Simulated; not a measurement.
# YNb6Sn6, a composed functional: a self-consistent calculation at fixed positions

Program: an electronic-structure code (development build), plane waves with its own PAW datasets. The cell is disordered. It was generated, and needn't be a real material.

## Input

Lengths are in Å, energies in eV and positions fractional. Keys for the starting density, mixing and convergence are left out.

```yaml
crystal:
  lattice:
    - [7.191254, -0.038758, -0.08716]
    - [0.534441, 6.621569, 0.387238]
    - [1.287619, -1.196879, 6.253817]
  atoms:
    - { symbol: "Y", position: [0.776653, 0.65344, 0.318369] }
    - { symbol: Nb, position: [0.04764, 0.670972, 0.887371] }
    - { symbol: Nb, position: [0.341025, 0.61325, 0.468086] }
    - { symbol: Nb, position: [0.363544, 0.346293, 0.794169] }
    - { symbol: Nb, position: [0.245346, 0.899809, 0.179661] }
    - { symbol: Nb, position: [0.134645, 0.339308, 0.224797] }
    - { symbol: Nb, position: [0.760724, 0.202288, 0.410719] }
    - { symbol: Sn, position: [0.501784, 0.953669, 0.620113] }
    - { symbol: Sn, position: [0.560226, 0.345389, 0.121725] }
    - { symbol: Sn, position: [0.635625, 0.939134, 0.0474] }
    - { symbol: Sn, position: [0.002739, 0.282799, 0.700569] }
    - { symbol: Sn, position: [0.691994, 0.557362, 0.803468] }
    - { symbol: Sn, position: [0.862695, 0.927177, 0.67132] }
kpoints:
  mp_grid: { grid: [3, 3, 3], shift: [0.5, 0.5, 0.5] }
magnetization:
  spin_polarized: false
scf:
  occupations: { method: fermi_dirac, width: 0.0326 }
  lower_state_search: "off"
hamiltonian:
  pseudopotentials: { kind: paw }
  xc:
    exchange: { pbe: { weight: 1.0, kappa: 1.122, mu: 0.2678 } }
    correlation: pbe
basis:
  ecutwfc: 420
```

## Result

- Free energy: -67830.8183 eV per cell, -5217.7553 eV per atom (its zero depends on the PAW datasets)
- Energy extrapolated to zero smearing: -67830.7942 eV per cell
- Valence electrons: 173
- k-points at the start of the run: 14
- Spin: not polarised

Electrons near each atom are the smooth valence density's integral over a sphere (radii in Å: Y 1.40, Nb 1.40, Sn 1.40). The spheres may overlap, only waves up to 11 Å⁻¹ are summed, and the values aren't ionic charges.

| Atom | Electrons |
|---|---|
| Y 1 | 9.09 |
| Nb 2 | 11.32 |
| Nb 3 | 11.26 |
| Nb 4 | 11.34 |
| Nb 5 | 11.09 |
| Nb 6 | 11.18 |
| Nb 7 | 11.33 |
| Sn 8 | 12.50 |
| Sn 9 | 12.63 |
| Sn 10 | 12.56 |
| Sn 11 | 12.49 |
| Sn 12 | 12.55 |
| Sn 13 | 12.70 |

Long-wave Fourier components of the smooth valence density, as its integral over the cell times exp(-iG·r), in electrons:

| h k l | d, Å | Re | Im |
|---|---|---|---|
| 1 0 0 | 7.031 | -8.60 | 14.1 |
| 0 1 0 | 6.582 | -5.82 | -2.43 |
| 0 0 1 | 6.329 | -0.02 | 10.6 |
| 1 0 1 | 5.247 | -12.0 | 4.57 |
| 1 1 0 | 5.057 | -7.28 | 8.83 |
| 0 1 -1 | 4.885 | -2.05 | 2.91 |
| 1 -1 0 | 4.587 | -1.29 | 10.8 |
| 1 0 -1 | 4.300 | 4.18 | -9.75 |
| 0 1 1 | 4.295 | -8.89 | 0.77 |
| 1 -1 1 | 4.171 | -0.28 | -11.9 |
| 1 1 1 | 4.038 | -15.3 | -1.35 |
| 1 1 -1 | 3.869 | -4.55 | 17.7 |
| 2 0 0 | 3.515 | -4.80 | -7.56 |
| 1 -1 -1 | 3.380 | 10.7 | -31.2 |

This state isn't known to be the ground state.
